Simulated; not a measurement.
# Pr2Ge3Zn6, a composed functional +U: a self-consistent calculation at fixed positions

Program: an electronic-structure code (development build), plane waves with its own PAW datasets. The cell is strained, with displaced atoms. It was generated, and needn't be a real material.

## Input

Lengths are in Å, energies in eV and positions fractional. Keys for the starting density, mixing and convergence are left out.

```yaml
crystal:
  lattice:
    - [7.84458, -0.004023, -0.076524]
    - [-3.925774, 6.771568, 0.121707]
    - [-0.040974, 0.051591, 4.205045]
  atoms:
    - { symbol: Pr, position: [0.334517, 0.676164, 0.980677] }
    - { symbol: Pr, position: [0.677789, 0.337042, 0.977711] }
    - { symbol: Ge, position: [0.380629, 0.010713, 0.50407] }
    - { symbol: Ge, position: [0.629602, 0.627842, 0.517348] }
    - { symbol: Ge, position: [0.009812, 0.394153, 0.498134] }
    - { symbol: Zn, position: [0.714773, 0.994008, 0.497917] }
    - { symbol: Zn, position: [0.282332, 0.294545, 0.484409] }
    - { symbol: Zn, position: [0.991004, 0.71239, 0.487849] }
    - { symbol: Zn, position: [0.192221, 0.999165, 0.984432] }
    - { symbol: Zn, position: [0.812241, 0.81761, 0.990654] }
    - { symbol: Zn, position: [0.015525, 0.189263, 0.999244] }
kpoints:
  mp_grid: { grid: [3, 3, 4], shift: [0.5, 0.5, 0.0] }
magnetization:
  spin_polarized: false
scf:
  occupations: { method: fermi_dirac }
hamiltonian:
  pseudopotentials: { kind: paw }
  xc: { exchange: r2scan, correlation: pbe }
  hubbard: { projectors: atomic, sites: [{ species: Pr, l: f, u_eff: 3.68 }] }
basis:
  ecutwfc: 500
```

## Result

- Free energy: -46753.1759 eV per cell, -4250.2887 eV per atom (its zero depends on the PAW datasets)
- Energy extrapolated to zero smearing: -46753.1530 eV per cell
- Valence electrons: 140
- k-points at the start of the run: 19
- Spin: not polarised

Electrons near each atom are the smooth valence density's integral over a sphere (radii in Å: Pr 1.40, Ge 1.40, Zn 1.40). The spheres may overlap, only waves up to 11 Å⁻¹ are summed, and the values aren't ionic charges.

| Atom | Electrons |
|---|---|
| Pr 1 | 10.30 |
| Pr 2 | 10.29 |
| Ge 3 | 13.12 |
| Ge 4 | 13.17 |
| Ge 5 | 13.10 |
| Zn 6 | 11.12 |
| Zn 7 | 11.16 |
| Zn 8 | 11.17 |
| Zn 9 | 11.39 |
| Zn 10 | 11.40 |
| Zn 11 | 11.36 |

Eigenvalues of the Hubbard occupation matrices (for one spin):

- Pr 1 4f: 0.01 0.01 0.01 0.01 0.02 0.02 1.00
- Pr 2 4f: 0.01 0.01 0.01 0.01 0.02 0.02 1.00

Long-wave Fourier components of the smooth valence density, as the integral over the cell of the density times exp(-iG·r), in electrons:

| h k l | d, Å | Re | Im |
|---|---|---|---|
| 1 -1 0 | 6.788 | 9.88 | -0.34 |
| 1 0 0 | 6.785 | 10.0 | -0.43 |
| 0 1 0 | 6.768 | 8.57 | 1.29 |
| 0 0 1 | 4.204 | -18.1 | 3.27 |
| 2 -1 0 | 3.922 | -10.0 | 14.5 |
| 1 -2 0 | 3.912 | -9.95 | -14.8 |
| 1 1 0 | 3.910 | -17.3 | -13.9 |
| 1 -1 -1 | 3.621 | 7.53 | -0.22 |
| 0 1 1 | 3.611 | 9.07 | -0.52 |
| 1 0 -1 | 3.580 | 9.99 | 0.85 |
| 1 0 1 | 3.566 | 7.59 | -2.96 |
| 0 1 -1 | 3.532 | 12.0 | -0.75 |
| 1 -1 1 | 3.528 | 8.95 | 0.20 |
| 2 -2 0 | 3.394 | -5.26 | 3.17 |

This state isn't known to be the ground state. Spin polarisation was switched off, and a magnetic state may lie much lower.
